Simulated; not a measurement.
# CaCrO2, a composed functional: a self-consistent calculation at fixed positions

Program: an electronic-structure code (development build), plane waves with its own PAW datasets. The cell is a known structure type with other elements put in, at an estimated volume. It was generated, and needn't be a real material.

## Input

Lengths are in Å, energies in eV and positions fractional. Keys for the starting density, mixing and convergence are left out.

```yaml
crystal:
  lattice:
    - [3.84727598, 0.0, 0.0]
    - [0.0, 3.84727598, 0.0]
    - [0.0, 0.0, 3.17002925]
  atoms:
    - { symbol: Ca, position: [0.5, 0.5, 0.5] }
    - { symbol: Cr, position: [0.0, 0.0, 0.0], spin: 3.0 }
    - { symbol: O, position: [0.0, 0.5, 0.0] }
    - { symbol: O, position: [0.5, 0.0, 0.0] }
kpoints:
  mp_grid: { grid: [5, 5, 6], shift: [0, 0, 0] }
magnetization:
  spin_polarized: true
scf:
  occupations: { method: fermi_dirac }
hamiltonian:
  pseudopotentials: { kind: paw }
  xc:
    exchange: pbe
    correlation: pbe
    exx: { coeff: 0.239, omega: 0.17 }
basis:
  ecutwfc: 420
```

## Result

- Free energy: -6333.1309 eV per cell, -1583.2827 eV per atom (its zero depends on the PAW datasets)
- Energy extrapolated to zero smearing: -6333.1293 eV per cell
- Valence electrons: 36
- k-points at the start of the run: 24
- Spin: collinear
- Total spin moment of the cell: about 4.0 μB

Electrons near each atom are the smooth valence density's integral over a sphere (radii in Å: Ca 1.40, Cr 1.40, O 0.95). The spheres may overlap, only waves up to 11 Å⁻¹ are summed, and the values aren't ionic charges. The spin moments are the program's own, from other spheres that don't overlap.

| Atom | Electrons | Spin moment, μB |
|---|---|---|
| Ca 1 | 8.58 | 0.02 |
| Cr 2 | 14.15 | 2.80 |
| O 3 | 5.82 | 0.05 |
| O 4 | 5.82 | 0.05 |

Long-wave Fourier components of the smooth valence density, as its integral over the cell times exp(-iG·r), in electrons:

| h k l | d, Å | Re | Im |
|---|---|---|---|
| 0 1 0 | 3.847 | 3.92 | 0.00 |
| 1 0 0 | 3.847 | 3.92 | 0.00 |
| 0 0 1 | 3.170 | 13.3 | 0.00 |
| 1 1 0 | 2.720 | 5.40 | 0.00 |
| 1 -1 0 | 2.720 | 5.40 | 0.00 |
| 0 1 1 | 2.446 | 12.7 | 0.00 |
| 0 1 -1 | 2.446 | 12.7 | 0.00 |
| 1 0 1 | 2.446 | 12.7 | 0.00 |
| 1 0 -1 | 2.446 | 12.7 | 0.00 |
| 1 1 1 | 2.064 | -3.17 | 0.00 |
| 1 1 -1 | 2.064 | -3.17 | 0.00 |
| 1 -1 1 | 2.064 | -3.17 | 0.00 |
| 1 -1 -1 | 2.064 | -3.17 | 0.00 |
| 0 2 0 | 1.924 | 15.6 | 0.00 |

This state isn't known to be the ground state.
